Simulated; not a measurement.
# Si2Cu2Lu2, PBE with spin-orbit coupling: a self-consistent calculation at fixed positions

Program: an electronic-structure code (development build), plane waves with its own PAW datasets. The cell matches entry 1542222 of the Crystallography Open Database, at 0.977 times its volume per atom.

## Input

Lengths are in Å, energies in eV and positions fractional. Keys for the starting density, mixing and convergence are left out.

```yaml
crystal:
  lattice:
    - [2.049154, 3.549234, 0.0]
    - [-2.049154, 3.549234, 0.0]
    - [0.0, 0.0, 6.985978]
  atoms:
    - { symbol: Si, position: [0.3333, 0.3334, 0.75] }
    - { symbol: Si, position: [0.6666, 0.6667, 0.25] }
    - { symbol: Cu, position: [0.3333, 0.3334, 0.25] }
    - { symbol: Cu, position: [0.6666, 0.6667, 0.75] }
    - { symbol: Lu, position: [0.0, 0.0, 0.0] }
    - { symbol: Lu, position: [0.0, 0.0, 0.5] }
kpoints:
  mp_grid: { grid: [5, 5, 3], shift: [0.0, 0.0, 0.0] }
magnetization:
  noncollinear: true
  spin_orbit: true
scf:
  occupations: { method: fermi_dirac, width: 0.0444 }
hamiltonian:
  pseudopotentials: { kind: paw_fr }
  xc: pbe
basis:
  ecutwfc: 420
```

## Result

- Free energy: -44025.6046 eV per cell, -7337.6008 eV per atom (its zero depends on the PAW datasets)
- Energy extrapolated to zero smearing: -44025.5981 eV per cell
- Valence electrons: 96
- k-points at the start of the run: 18
- Spin: spinor wavefunctions, with every site's spin moment under 0.01 μB

Electrons near each atom are the smooth valence density's integral over a sphere (radii in Å: Si 1.40, Cu 1.40, Lu 1.40). The spheres may overlap, only waves up to 11 Å⁻¹ are summed, and the values aren't ionic charges.

| Atom | Electrons |
|---|---|
| Si 1 | 3.56 |
| Si 2 | 3.56 |
| Cu 3 | 18.91 |
| Cu 4 | 18.91 |
| Lu 5 | 22.91 |
| Lu 6 | 22.91 |

Long-wave Fourier components of the smooth valence density, as its integral over the cell times exp(-iG·r), in electrons:

| h k l | d, Å | Re | Im |
|---|---|---|---|
| 1 0 0 | 3.549 | 20.3 | -0.01 |
| 0 1 0 | 3.549 | 20.3 | 0.01 |
| 1 1 0 | 3.549 | 20.3 | 0.00 |
| 0 0 2 | 3.493 | 3.05 | 0.00 |
| 1 0 1 | 3.164 | -23.6 | -0.01 |
| 1 0 -1 | 3.164 | 23.6 | 0.01 |
| 0 1 1 | 3.164 | -23.6 | 0.01 |
| 0 1 -1 | 3.164 | 23.6 | -0.01 |
| 1 1 1 | 3.164 | 23.6 | 0.00 |
| 1 1 -1 | 3.164 | -23.6 | 0.00 |
| 0 1 2 | 2.490 | 44.0 | 0.00 |
| 0 1 -2 | 2.490 | 44.0 | 0.00 |
| 1 0 2 | 2.490 | 44.0 | 0.00 |
| 1 0 -2 | 2.490 | 44.0 | 0.00 |

This state isn't known to be the ground state.
